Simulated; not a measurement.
# Rh4Sr4WO6Fe, PBEsol: a self-consistent calculation at fixed positions

Program: an electronic-structure code (development build), plane waves with its own PAW datasets. The cell is a stack of two films. It was generated, and needn't be a real material.

## Input

Lengths are in Å, energies in eV and positions fractional. Keys for the starting density, mixing and convergence are left out.

```yaml
crystal:
  lattice:
    - [5.467393, -0.068827, 0.015708]
    - [2.793302, -4.841869, 0.0036]
    - [0.02882, 0.009012, 10.38999]
  atoms:
    - { symbol: Rh, position: [0.250295, 0.394566, 0.083147] }
    - { symbol: Rh, position: [0.414815, 0.556207, 0.294552] }
    - { symbol: Rh, position: [0.748973, 0.397087, 0.077442] }
    - { symbol: Rh, position: [0.257179, 0.888357, 0.077806] }
    - { symbol: Sr, position: [0.755846, 0.894641, 0.241028] }
    - { symbol: Sr, position: [0.082235, 0.239436, 0.347624] }
    - { symbol: Sr, position: [0.98467, 0.360133, 0.647932] }
    - { symbol: Sr, position: [0.636017, 0.059197, 0.876958] }
    - { symbol: W, position: [0.634763, 0.035061, 0.531948] }
    - { symbol: O, position: [0.123013, 0.539356, 0.891017] }
    - { symbol: O, position: [0.959753, 0.875976, 0.642542] }
    - { symbol: O, position: [0.485626, 0.885341, 0.640076] }
    - { symbol: O, position: [0.675783, 0.522654, 0.885846] }
    - { symbol: O, position: [0.497887, 0.340192, 0.634235] }
    - { symbol: O, position: [0.140374, 0.05439, 0.890297] }
    - { symbol: Fe, position: [0.328585, 0.697065, 0.761428] }
kpoints:
  mp_grid: { grid: [4, 4, 2], shift: [0.5, 0.5, 0.5] }
magnetization:
  spin_polarized: false
scf:
  occupations: { method: fermi_dirac, width: 0.1039 }
  lower_state_search: "off"
hamiltonian:
  pseudopotentials: { kind: paw }
  xc: pbesol
basis:
  ecutwfc: 420
```

## Result

- Free energy: -57390.2171 eV per cell, -3586.8886 eV per atom (its zero depends on the PAW datasets)
- Energy extrapolated to zero smearing: -57389.9372 eV per cell
- Valence electrons: 174
- k-points at the start of the run: 16
- Spin: not polarised

Electrons near each atom are the smooth valence density's integral over a sphere (radii in Å: Rh 1.40, Sr 1.40, W 1.40, O 0.95, Fe 1.40). The spheres may overlap, only waves up to 11 Å⁻¹ are summed, and the values aren't ionic charges.

| Atom | Electrons |
|---|---|
| Rh 1 | 16.16 |
| Rh 2 | 16.04 |
| Rh 3 | 16.15 |
| Rh 4 | 16.10 |
| Sr 5 | 8.19 |
| Sr 6 | 8.17 |
| Sr 7 | 8.02 |
| Sr 8 | 8.06 |
| W 9 | 13.18 |
| O 10 | 5.44 |
| O 11 | 5.64 |
| O 12 | 5.72 |
| O 13 | 5.48 |
| O 14 | 5.71 |
| O 15 | 5.47 |
| Fe 16 | 15.55 |

Long-wave Fourier components of the smooth valence density, as its integral over the cell times exp(-iG·r), in electrons:

| h k l | d, Å | Re | Im |
|---|---|---|---|
| 0 0 1 | 10.390 | 25.3 | 0.73 |
| 0 0 2 | 5.195 | -4.54 | -24.2 |
| 0 1 0 | 4.806 | -11.3 | 0.08 |
| 1 1 0 | 4.803 | 20.0 | -1.57 |
| 1 0 0 | 4.701 | -18.3 | -18.2 |
| 1 1 1 | 4.367 | 8.78 | -15.7 |
| 0 1 -1 | 4.365 | -6.36 | -12.1 |
| 0 1 1 | 4.359 | -25.5 | 9.86 |
| 1 1 -1 | 4.353 | 12.2 | -14.5 |
| 1 0 1 | 4.293 | 3.83 | -14.9 |
| 1 0 -1 | 4.274 | 7.63 | -15.4 |
| 1 1 2 | 3.534 | -17.0 | 0.39 |
| 0 1 -2 | 3.531 | 15.8 | -19.1 |
| 0 1 2 | 3.525 | 6.16 | -23.4 |

This state isn't known to be the ground state.
